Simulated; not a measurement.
# Os4Hf4, a composed functional: a self-consistent calculation at fixed positions

Program: an electronic-structure code (development build), plane waves with its own PAW datasets. The cell is strained, with displaced atoms. It was generated, and needn't be a real material.

## Input

Lengths are in Å, energies in eV and positions fractional. Keys for the starting density, mixing and convergence are left out.

```yaml
crystal:
  lattice:
    - [6.586173, 0.093401, -0.004902]
    - [0.093401, 6.583623, -0.048009]
    - [-0.002451, -0.024004, 3.372526]
  atoms:
    - { symbol: Os, position: [0.250474, 0.236792, 0.505888] }
    - { symbol: Os, position: [0.284855, 0.7548, 0.499379] }
    - { symbol: Os, position: [0.756556, 0.278598, 0.573398] }
    - { symbol: Os, position: [0.752438, 0.751439, 0.549013] }
    - { symbol: Hf, position: [0.956087, 0.984412, 0.032593] }
    - { symbol: Hf, position: [0.966447, 0.514354, 0.012049] }
    - { symbol: Hf, position: [0.516767, 0.024302, 0.995499] }
    - { symbol: Hf, position: [0.522864, 0.537772, 0.034431] }
kpoints:
  mp_grid: { grid: [3, 3, 5], shift: [0.0, 0.0, 0.0] }
magnetization:
  spin_polarized: false
scf:
  occupations: { method: fermi_dirac }
  lower_state_search: "off"
hamiltonian:
  pseudopotentials: { kind: paw }
  xc: { exchange: b88, correlation: lda }
basis:
  ecutwfc: 420
```

## Result

- Free energy: -109411.3274 eV per cell, -13676.4159 eV per atom (its zero depends on the PAW datasets)
- Energy extrapolated to zero smearing: -109411.2533 eV per cell
- Valence electrons: 168
- k-points at the start of the run: 23
- Spin: not polarised

Electrons near each atom are the smooth valence density's integral over a sphere (radii in Å: Os 1.40, Hf 1.40). The spheres may overlap, only waves up to 11 Å⁻¹ are summed, and the values aren't ionic charges.

| Atom | Electrons |
|---|---|
| Os 1 | 14.68 |
| Os 2 | 14.82 |
| Os 3 | 15.05 |
| Os 4 | 15.26 |
| Hf 5 | 24.15 |
| Hf 6 | 24.25 |
| Hf 7 | 24.19 |
| Hf 8 | 24.31 |

Long-wave Fourier components of the smooth valence density, as its integral over the cell times exp(-iG·r), in electrons:

| h k l | d, Å | Re | Im |
|---|---|---|---|
| 1 0 0 | 6.584 | -3.38 | 17.5 |
| 0 1 0 | 6.581 | -0.45 | 6.62 |
| 1 1 0 | 4.722 | -2.83 | -3.85 |
| 1 -1 0 | 4.590 | 0.86 | -2.11 |
| 0 0 1 | 3.372 | 34.7 | -0.65 |
| 2 0 0 | 3.292 | 29.2 | 13.8 |
| 0 2 0 | 3.291 | 31.0 | -11.1 |
| 0 1 -1 | 3.019 | -2.39 | 2.64 |
| 1 0 -1 | 3.003 | 5.71 | 14.9 |
| 1 0 1 | 3.000 | -4.17 | 12.4 |
| 0 1 1 | 2.984 | 3.72 | 5.07 |
| 2 1 0 | 2.978 | -4.27 | 8.01 |
| 1 2 0 | 2.977 | -0.15 | 25.6 |
| 2 -1 0 | 2.911 | 4.29 | -1.67 |

This state isn't known to be the ground state.
